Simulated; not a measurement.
# Si16Li8Ca8, r2SCAN: a self-consistent calculation at fixed positions

Program: an electronic-structure code (development build), plane waves with its own PAW datasets. The cell is strained, with displaced atoms. It was generated, and needn't be a real material.

## Input

Lengths are in Å, energies in eV and positions fractional. Keys for the starting density, mixing and convergence are left out.

```yaml
crystal:
  lattice:
    - [7.902162, 3.647813, -0.102739]
    - [-0.043945, 7.387911, 0.003991]
    - [-0.140302, 0.005614, 10.563014]
  atoms:
    - { symbol: Si, position: [0.203537, 0.063203, 0.444914] }
    - { symbol: Si, position: [0.190668, 0.525452, 0.416118] }
    - { symbol: Si, position: [0.285297, 0.218255, 0.92755] }
    - { symbol: Si, position: [0.291865, 0.735094, 0.924919] }
    - { symbol: Si, position: [0.695177, 0.269749, 0.049507] }
    - { symbol: Si, position: [0.725691, 0.767304, 0.080192] }
    - { symbol: Si, position: [0.750443, 0.484897, 0.575092] }
    - { symbol: Si, position: [0.741087, 0.023569, 0.579946] }
    - { symbol: Li, position: [0.000391, 0.115335, 0.596601] }
    - { symbol: Li, position: [0.993718, 0.64469, 0.613612] }
    - { symbol: Li, position: [0.534121, 0.133239, 0.119276] }
    - { symbol: Li, position: [0.488148, 0.610286, 0.11445] }
    - { symbol: Li, position: [0.532763, 0.36134, 0.882061] }
    - { symbol: Li, position: [0.508281, 0.88712, 0.894081] }
    - { symbol: Li, position: [0.008244, 0.369444, 0.39206] }
    - { symbol: Li, position: [0.033748, 0.831981, 0.367816] }
    - { symbol: Si, position: [0.676323, 0.273755, 0.662859] }
    - { symbol: Si, position: [0.678728, 0.759436, 0.67032] }
    - { symbol: Si, position: [0.805117, 0.47834, 0.178993] }
    - { symbol: Si, position: [0.816314, 0.943398, 0.202631] }
    - { symbol: Si, position: [0.163707, 0.04382, 0.836059] }
    - { symbol: Si, position: [0.133429, 0.555422, 0.819652] }
    - { symbol: Si, position: [0.33524, 0.21127, 0.313868] }
    - { symbol: Si, position: [0.35294, 0.713507, 0.329698] }
    - { symbol: Ca, position: [0.135552, 0.094426, 0.144437] }
    - { symbol: Ca, position: [0.131054, 0.55926, 0.131418] }
    - { symbol: Ca, position: [0.355163, 0.196123, 0.616889] }
    - { symbol: Ca, position: [0.376624, 0.689276, 0.652639] }
    - { symbol: Ca, position: [0.674266, 0.333846, 0.336059] }
    - { symbol: Ca, position: [0.638352, 0.791262, 0.356284] }
    - { symbol: Ca, position: [0.878746, 0.407551, 0.885161] }
    - { symbol: Ca, position: [0.847686, 0.954119, 0.875833] }
kpoints:
  mp_grid: { grid: [3, 3, 2], shift: [0.5, 0.0, 0.0] }
magnetization:
  spin_polarized: false
scf:
  occupations: { method: cold, width: 0.0271 }
  lower_state_search: "off"
hamiltonian:
  pseudopotentials: { kind: paw }
  xc: r2scan
basis:
  ecutwfc: 500
```

## Result

- Free energy: -26445.5084 eV per cell, -826.4221 eV per atom (its zero depends on the PAW datasets)
- Energy extrapolated to zero smearing: -26445.5079 eV per cell
- Valence electrons: 168
- k-points at the start of the run: 10
- Spin: not polarised

Electrons near each atom are the smooth valence density's integral over a sphere (radii in Å: Si 1.40, Li 1.40, Ca 1.40). The spheres may overlap, only waves up to 11 Å⁻¹ are summed, and the values aren't ionic charges.

| Atom | Electrons |
|---|---|
| Si 1 | 3.42 |
| Si 2 | 3.40 |
| Si 3 | 3.44 |
| Si 4 | 3.39 |
| Si 5 | 3.44 |
| Si 6 | 3.67 |
| Si 7 | 3.75 |
| Si 8 | 3.72 |
| Li 9 | 2.91 |
| Li 10 | 2.86 |
| Li 11 | 3.18 |
| Li 12 | 2.97 |
| Li 13 | 3.02 |
| Li 14 | 2.89 |
| Li 15 | 3.10 |
| Li 16 | 3.10 |
| Si 17 | 3.99 |
| Si 18 | 3.54 |
| Si 19 | 3.63 |
| Si 20 | 3.47 |
| Si 21 | 3.59 |
| Si 22 | 3.25 |
| Si 23 | 3.40 |
| Si 24 | 3.23 |
| Ca 25 | 8.45 |
| Ca 26 | 8.45 |
| Ca 27 | 8.50 |
| Ca 28 | 8.45 |
| Ca 29 | 8.60 |
| Ca 30 | 8.56 |
| Ca 31 | 8.51 |
| Ca 32 | 8.48 |

Long-wave Fourier components of the smooth valence density, as the integral over the cell of the density times exp(-iG·r), in electrons:

| h k l | d, Å | Re | Im |
|---|---|---|---|
| 0 0 1 | 10.560 | 2.21 | -3.39 |
| 1 0 0 | 7.922 | 0.42 | 3.79 |
| 0 1 0 | 6.726 | -2.71 | -3.58 |
| 1 1 0 | 6.665 | -1.19 | -5.05 |
| 1 0 -1 | 6.419 | 11.7 | 3.34 |
| 1 0 1 | 6.258 | 15.2 | 0.58 |
| 0 1 1 | 5.704 | 0.47 | 1.43 |
| 1 1 -1 | 5.663 | 3.17 | -0.17 |
| 0 1 -1 | 5.642 | 0.42 | -5.02 |
| 1 1 1 | 5.610 | -0.65 | 5.26 |
| 0 0 2 | 5.280 | -5.70 | 0.23 |
| 1 0 -2 | 4.448 | 18.9 | -5.14 |
| 1 0 2 | 4.341 | -14.3 | 2.46 |
| 1 -1 0 | 4.320 | -0.58 | 2.59 |

This state isn't known to be the ground state.
